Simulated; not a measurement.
# F3KMn, r2SCANh: a self-consistent calculation at fixed positions

Program: an electronic-structure code (development build), plane waves with its own PAW datasets. The cell is strained, with displaced atoms. It was generated, and needn't be a real material.

## Input

Lengths are in Å, energies in eV and positions fractional. Keys for the starting density, mixing and convergence are left out.

```yaml
crystal:
  lattice:
    - [4.109001, -0.088405, 0.122803]
    - [-0.088405, 4.314119, -0.09507]
    - [0.122803, -0.09507, 4.160083]
  atoms:
    - { symbol: F, position: [0.538675, 0.009467, 0.029962], spin: 0.0 }
    - { symbol: F, position: [0.034696, 0.520232, 0.98664], spin: 0.0 }
    - { symbol: F, position: [0.054979, 0.004778, 0.506491], spin: 0.0 }
    - { symbol: K, position: [0.473861, 0.503817, 0.494538], spin: 0.0 }
    - { symbol: Mn, position: [0.994191, 0.03947, 0.9455], spin: 4.5 }
kpoints:
  mp_grid: { grid: [3, 3, 3], shift: [0, 0, 0] }
magnetization:
  spin_polarized: true
scf:
  occupations: { method: gaussian, width: 0.0993 }
hamiltonian:
  pseudopotentials: { kind: paw }
  xc: r2scanh
basis:
  ecutwfc: 500
```

## Result

The hybrid ran on the mesh above. Its free energy and density were then corrected to a 5×4×4 mesh, by adding the change that an r2SCAN run showed between the two meshes.

- Free energy: -7880.5239 eV per cell, -1576.1048 eV per atom (its zero depends on the PAW datasets)
- Valence electrons: 45
- k-points at the start of the run: 14
- Spin: collinear
- Total spin moment of the cell: about 5.0 μB

Electrons near each atom are the smooth valence density's integral over a sphere (radii in Å: F 0.96, K 1.40, Mn 1.40). The spheres may overlap, only waves up to 11 Å⁻¹ are summed, and the values aren't ionic charges. The spin moments are the program's own, from other spheres that don't overlap.

| Atom | Electrons | Spin moment, μB |
|---|---|---|
| F 1 | 6.78 | 0.08 |
| F 2 | 6.75 | 0.06 |
| F 3 | 6.80 | 0.08 |
| K 4 | 7.82 | 0.00 |
| Mn 5 | 14.60 | 3.89 |

Long-wave Fourier components of the smooth valence density, as its integral over the cell times exp(-iG·r), in electrons:

| h k l | d, Å | Re | Im |
|---|---|---|---|
| 0 1 0 | 4.308 | 11.6 | -2.57 |
| 0 0 1 | 4.152 | 11.1 | 3.39 |
| 1 0 0 | 4.101 | 11.6 | -2.59 |
| 0 1 -1 | 3.056 | 8.24 | -4.29 |
| 1 -1 0 | 3.032 | 9.23 | 3.68 |
| 1 0 1 | 3.006 | 9.89 | 8.55 |
| 0 1 1 | 2.927 | 9.44 | 0.30 |
| 1 1 0 | 2.913 | 9.52 | 0.03 |
| 1 0 -1 | 2.837 | 8.91 | -2.09 |
| 1 -1 1 | 2.538 | -10.9 | 8.17 |
| 1 1 1 | 2.398 | -8.20 | 5.93 |
| 1 1 -1 | 2.371 | -9.80 | -1.02 |
| 1 -1 -1 | 2.367 | -8.91 | 0.98 |
| 0 2 0 | 2.154 | 23.4 | -5.96 |

This state isn't known to be the ground state.
